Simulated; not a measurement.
# Li2Co2F8, PBE: a self-consistent calculation at fixed positions

Program: an electronic-structure code (development build), plane waves with its own PAW datasets. The cell is strained, with displaced atoms. It was generated, and needn't be a real material.

## Input

Lengths are in Å, energies in eV and positions fractional. Keys for the starting density, mixing and convergence are left out.

```yaml
crystal:
  lattice:
    - [5.330901, -0.045305, -0.0054]
    - [-0.038781, 4.601243, 0.050021]
    - [-2.224829, 0.073219, 4.950508]
  atoms:
    - { symbol: Li, position: [0.50944, 0.501438, 0.993391], spin: 0.0 }
    - { symbol: Li, position: [0.502627, 0.019917, 0.502865], spin: 0.0 }
    - { symbol: Co, position: [0.996785, 0.005031, 0.00763], spin: 3.0 }
    - { symbol: Co, position: [0.999685, 0.507982, 0.50192], spin: 3.0 }
    - { symbol: F, position: [0.85818, 0.788261, 0.669064], spin: 0.0 }
    - { symbol: F, position: [0.142708, 0.309886, 0.845923], spin: 0.0 }
    - { symbol: F, position: [0.148591, 0.195906, 0.329478], spin: 0.0 }
    - { symbol: F, position: [0.836624, 0.690627, 0.148248], spin: 0.0 }
    - { symbol: F, position: [0.314096, 0.693105, 0.607108], spin: 0.0 }
    - { symbol: F, position: [0.686657, 0.195778, 0.866491], spin: 0.0 }
    - { symbol: F, position: [0.660165, 0.31316, 0.375056], spin: 0.0 }
    - { symbol: F, position: [0.316767, 0.801818, 0.129079], spin: 0.0 }
kpoints:
  mp_grid: { grid: [4, 4, 4], shift: [0.5, 0.0, 0.5] }
magnetization:
  spin_polarized: true
scf:
  occupations: { method: fermi_dirac }
hamiltonian:
  pseudopotentials: { kind: paw }
  xc: pbe
basis:
  ecutwfc: 420
```

## Result

- Free energy: -17131.9557 eV per cell, -1427.6630 eV per atom (its zero depends on the PAW datasets)
- Energy extrapolated to zero smearing: -17131.8802 eV per cell
- Valence electrons: 96
- k-points at the start of the run: 32
- Spin: collinear
- Total spin moment of the cell: about 3.9 μB

Electrons near each atom are the smooth valence density's integral over a sphere (radii in Å: Li 1.40, Co 1.39, F 0.96). The spheres may overlap, only waves up to 11 Å⁻¹ are summed, and the values aren't ionic charges. The spin moments are the program's own, from other spheres that don't overlap.

| Atom | Electrons | Spin moment, μB |
|---|---|---|
| Li 1 | 3.72 | 0.00 |
| Li 2 | 3.83 | 0.00 |
| Co 3 | 17.83 | 0.19 |
| Co 4 | 17.46 | 2.71 |
| F 5 | 6.72 | 0.09 |
| F 6 | 6.72 | 0.07 |
| F 7 | 6.73 | 0.06 |
| F 8 | 6.73 | 0.07 |
| F 9 | 6.75 | 0.20 |
| F 10 | 6.76 | 0.01 |
| F 11 | 6.71 | 0.15 |
| F 12 | 6.71 | 0.02 |

Long-wave Fourier components of the smooth valence density, as its integral over the cell times exp(-iG·r), in electrons:

| h k l | d, Å | Re | Im |
|---|---|---|---|
| 0 0 1 | 4.947 | 0.49 | -0.74 |
| 1 0 0 | 4.860 | 28.6 | 0.40 |
| 0 1 0 | 4.600 | -1.47 | 0.31 |
| 1 0 -1 | 4.516 | 2.90 | 0.40 |
| 0 1 1 | 3.406 | 23.7 | -2.03 |
| 1 -1 0 | 3.352 | -1.95 | -1.22 |
| 0 1 -1 | 3.333 | 23.6 | -0.12 |
| 1 1 0 | 3.330 | 2.18 | 0.40 |
| 1 -1 -1 | 3.265 | 34.8 | 4.14 |
| 1 1 -1 | 3.182 | 33.7 | -0.79 |
| 1 0 1 | 2.919 | -0.05 | 2.18 |
| 1 0 -2 | 2.697 | 17.8 | 1.30 |
| 2 0 -1 | 2.655 | -0.33 | 0.45 |
| 1 1 1 | 2.475 | 11.3 | -2.85 |

This state isn't known to be the ground state.
